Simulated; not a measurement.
# NbCrF6, r2SCAN: a self-consistent calculation at fixed positions

Program: an electronic-structure code (development build), plane waves with its own PAW datasets. The cell is strained, with displaced atoms. It was generated, and needn't be a real material.

## Input

Lengths are in Å, energies in eV and positions fractional. Keys for the starting density, mixing and convergence are left out.

```yaml
crystal:
  lattice:
    - [-0.059093, 5.543173, 0.180083]
    - [5.439421, -0.059093, 0.16849]
    - [2.561627, 2.604659, -4.223986]
  atoms:
    - { symbol: Nb, position: [0.001125, 0.013828, 0.985001], spin: 1.0 }
    - { symbol: Cr, position: [0.483635, 0.511144, 0.01042], spin: -3.0 }
    - { symbol: F, position: [0.214311, 0.23558, 0.00304] }
    - { symbol: F, position: [0.277579, 0.751102, 0.980228] }
    - { symbol: F, position: [0.749212, 0.746749, 0.986344] }
    - { symbol: F, position: [0.748463, 0.238124, 0.002206] }
    - { symbol: F, position: [0.22536, 0.191453, 0.551306] }
    - { symbol: F, position: [0.782314, 0.769777, 0.458938] }
kpoints:
  mp_grid: { grid: [4, 4, 4], shift: [0.0, 0.5, 0.0] }
magnetization:
  spin_polarized: true
scf:
  occupations: { method: fermi_dirac }
hamiltonian:
  pseudopotentials: { kind: paw }
  xc: r2scan
basis:
  ecutwfc: 500
```

## Result

- Free energy: -12810.1578 eV per cell, -1601.2697 eV per atom (its zero depends on the PAW datasets)
- Energy extrapolated to zero smearing: -12810.1415 eV per cell
- Valence electrons: 69
- k-points at the start of the run: 32
- Spin: collinear
- Total spin moment of the cell: about -3.0 μB

Electrons near each atom are the smooth valence density's integral over a sphere (radii in Å: Nb 1.40, Cr 1.40, F 0.96). The spheres may overlap, only waves up to 11 Å⁻¹ are summed, and the values aren't ionic charges. The spin moments are the program's own, from other spheres that don't overlap.

| Atom | Electrons | Spin moment, μB |
|---|---|---|
| Nb 1 | 12.38 | 0.34 |
| Cr 2 | 13.80 | -2.79 |
| F 3 | 6.90 | 0.00 |
| F 4 | 6.84 | -0.02 |
| F 5 | 6.83 | -0.01 |
| F 6 | 6.82 | 0.03 |
| F 7 | 6.78 | 0.01 |
| F 8 | 6.72 | 0.00 |

Long-wave Fourier components of the smooth valence density, as its integral over the cell times exp(-iG·r), in electrons:

| h k l | d, Å | Re | Im |
|---|---|---|---|
| 1 0 0 | 4.823 | 0.52 | -0.94 |
| 0 1 0 | 4.749 | 2.01 | 0.56 |
| 1 0 1 | 4.549 | -0.37 | 0.39 |
| 0 1 1 | 4.496 | -2.09 | 1.61 |
| 0 0 1 | 4.385 | 32.8 | 1.61 |
| 1 -1 0 | 3.924 | 30.9 | 2.86 |
| 1 1 1 | 3.830 | 31.3 | -1.94 |
| 1 1 0 | 3.019 | 6.28 | -3.71 |
| 1 -1 -1 | 2.927 | 4.96 | 5.44 |
| 1 -1 1 | 2.922 | 5.37 | 5.60 |
| 2 0 1 | 2.767 | 5.00 | -0.65 |
| 1 1 2 | 2.767 | 4.72 | -2.49 |
| 0 2 1 | 2.716 | 4.02 | -3.00 |
| 1 0 -1 | 2.657 | -7.31 | -1.73 |

This state isn't known to be the ground state.
